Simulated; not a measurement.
# Li4Se2, PBE: a self-consistent calculation at fixed positions

Program: an electronic-structure code (development build), plane waves with its own PAW datasets. The cell is a crystal's, with a point defect. It was generated, and needn't be a real material.

## Input

Lengths are in Å, energies in eV and positions fractional. Keys for the starting density, mixing and convergence are left out.

```yaml
crystal:
  lattice:
    - [-2.902752, -0.050617, 2.782094]
    - [3.033763, 0.027257, 2.913105]
    - [0.077874, 6.003192, -0.02336]
  atoms:
    - { symbol: Li, position: [0.04217, 0.021288, 0.013543] }
    - { symbol: Se, position: [0.47776, 0.472107, 0.495101] }
    - { symbol: Li, position: [0.965063, 0.564382, 0.242009] }
    - { symbol: Li, position: [0.466612, 0.997686, 0.762414] }
    - { symbol: Li, position: [0.008878, 0.508471, 0.757476] }
    - { symbol: Se, position: [0.483549, 0.977185, 0.242911] }
kpoints:
  mp_grid: { grid: [5, 4, 3], shift: [0.0, 0.0, 0.5] }
magnetization:
  spin_polarized: false
scf:
  occupations: { method: gaussian, width: 0.0201 }
hamiltonian:
  pseudopotentials: { kind: paw }
  xc: pbe
total_charge: 2
basis:
  ecutwfc: 420
```

## Result

- Free energy: -11769.6932 eV per cell, -1961.6155 eV per atom (its zero depends on the PAW datasets)
- Energy extrapolated to zero smearing: -11769.6928 eV per cell
- Valence electrons: 42
- k-points at the start of the run: 31
- Spin: not polarised

Electrons near each atom are the smooth valence density's integral over a sphere (radii in Å: Li 1.40, Se 1.40). The spheres may overlap, only waves up to 11 Å⁻¹ are summed, and the values aren't ionic charges.

| Atom | Electrons |
|---|---|
| Li 1 | 2.81 |
| Se 2 | 14.85 |
| Li 3 | 2.65 |
| Li 4 | 2.50 |
| Li 5 | 2.53 |
| Se 6 | 14.81 |

Long-wave Fourier components of the smooth valence density, as its integral over the cell times exp(-iG·r), in electrons:

| h k l | d, Å | Re | Im |
|---|---|---|---|
| 0 0 1 | 6.002 | -10.8 | -12.6 |
| 0 1 0 | 4.202 | 0.17 | 0.31 |
| 1 0 0 | 4.016 | -20.9 | -3.72 |
| 0 1 1 | 3.462 | 16.5 | -7.88 |
| 0 1 -1 | 3.423 | 11.8 | 11.7 |
| 1 0 -1 | 3.376 | 13.0 | -8.69 |
| 1 0 1 | 3.301 | 12.1 | 10.6 |
| 0 0 2 | 3.001 | -3.52 | -0.50 |
| 1 -1 0 | 2.965 | -3.21 | -1.63 |
| 1 1 0 | 2.845 | -3.75 | 0.13 |
| 1 -1 -1 | 2.687 | -8.67 | -7.46 |
| 1 -1 1 | 2.631 | -9.19 | 7.39 |
| 1 1 -1 | 2.580 | -6.49 | -11.0 |
| 1 1 1 | 2.562 | -10.1 | 3.47 |

This state isn't known to be the ground state.
